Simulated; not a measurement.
# Sr2VMgO6, PBE: a self-consistent calculation at fixed positions

Program: an electronic-structure code (development build), plane waves with its own PAW datasets. The cell is a known structure type with other elements put in, at an estimated volume. It was generated, and needn't be a real material.

## Input

Lengths are in Å, energies in eV and positions fractional. Keys for the starting density, mixing and convergence are left out.

```yaml
crystal:
  lattice:
    - [-0.001455, 5.551131, 0.0]
    - [5.549806, 0.0, 0.0]
    - [2.774863, 2.774046, -3.948332]
  atoms:
    - { symbol: Sr, position: [0.25154, 0.7515, 0.4998] }
    - { symbol: Sr, position: [0.74846, 0.2485, 0.5002] }
    - { symbol: V, position: [0.0, 0.0, 0.0] }
    - { symbol: Mg, position: [0.5, 0.5, 0.0] }
    - { symbol: O, position: [0.23148, 0.2408, 0.50606] }
    - { symbol: O, position: [0.76852, 0.7592, 0.49394] }
    - { symbol: O, position: [0.2188, 0.25862, 0.01536] }
    - { symbol: O, position: [0.7812, 0.74138, 0.98464] }
    - { symbol: O, position: [0.26686, 0.77728, 0.0164] }
    - { symbol: O, position: [0.73314, 0.22272, 0.9836] }
kpoints:
  mp_grid: { grid: [4, 4, 5], shift: [0.0, 0.0, 0.0] }
magnetization:
  spin_polarized: false
scf:
  occupations: { method: fermi_dirac }
  lower_state_search: "off"
hamiltonian:
  pseudopotentials: { kind: paw }
  xc: pbe
basis:
  ecutwfc: 420
```

## Result

- Free energy: -15339.4538 eV per cell, -1533.9454 eV per atom (its zero depends on the PAW datasets)
- Energy extrapolated to zero smearing: -15339.3593 eV per cell
- Valence electrons: 79
- k-points at the start of the run: 42
- Spin: not polarised

Electrons near each atom are the smooth valence density's integral over a sphere (radii in Å: Sr 1.40, V 1.40, Mg 1.40, O 0.95). The spheres may overlap, only waves up to 11 Å⁻¹ are summed, and the values aren't ionic charges.

| Atom | Electrons |
|---|---|
| Sr 1 | 8.05 |
| Sr 2 | 8.05 |
| V 3 | 13.24 |
| Mg 4 | 10.15 |
| O 5 | 5.64 |
| O 6 | 5.64 |
| O 7 | 5.65 |
| O 8 | 5.65 |
| O 9 | 5.65 |
| O 10 | 5.65 |

Long-wave Fourier components of the smooth valence density, as its integral over the cell times exp(-iG·r), in electrons:

| h k l | d, Å | Re | Im |
|---|---|---|---|
| 1 0 0 | 4.542 | 3.99 | 0.00 |
| 0 1 1 | 4.541 | 2.88 | 0.00 |
| 0 1 0 | 4.540 | 3.92 | 0.00 |
| 0 0 1 | 3.948 | 15.5 | 0.00 |
| 1 -1 0 | 3.925 | 15.3 | 0.00 |
| 1 1 1 | 3.924 | 14.8 | 0.00 |
| 1 -1 -1 | 2.784 | 14.1 | 0.00 |
| 1 1 0 | 2.784 | 14.3 | 0.00 |
| 1 -1 1 | 2.783 | 14.4 | 0.00 |
| 1 1 2 | 2.783 | 13.5 | 0.00 |
| 2 0 1 | 2.776 | 15.1 | 0.00 |
| 0 2 1 | 2.775 | 15.4 | 0.00 |
| 1 0 -1 | 2.379 | 1.38 | 0.00 |
| 0 1 2 | 2.378 | 1.17 | 0.00 |

This state isn't known to be the ground state.
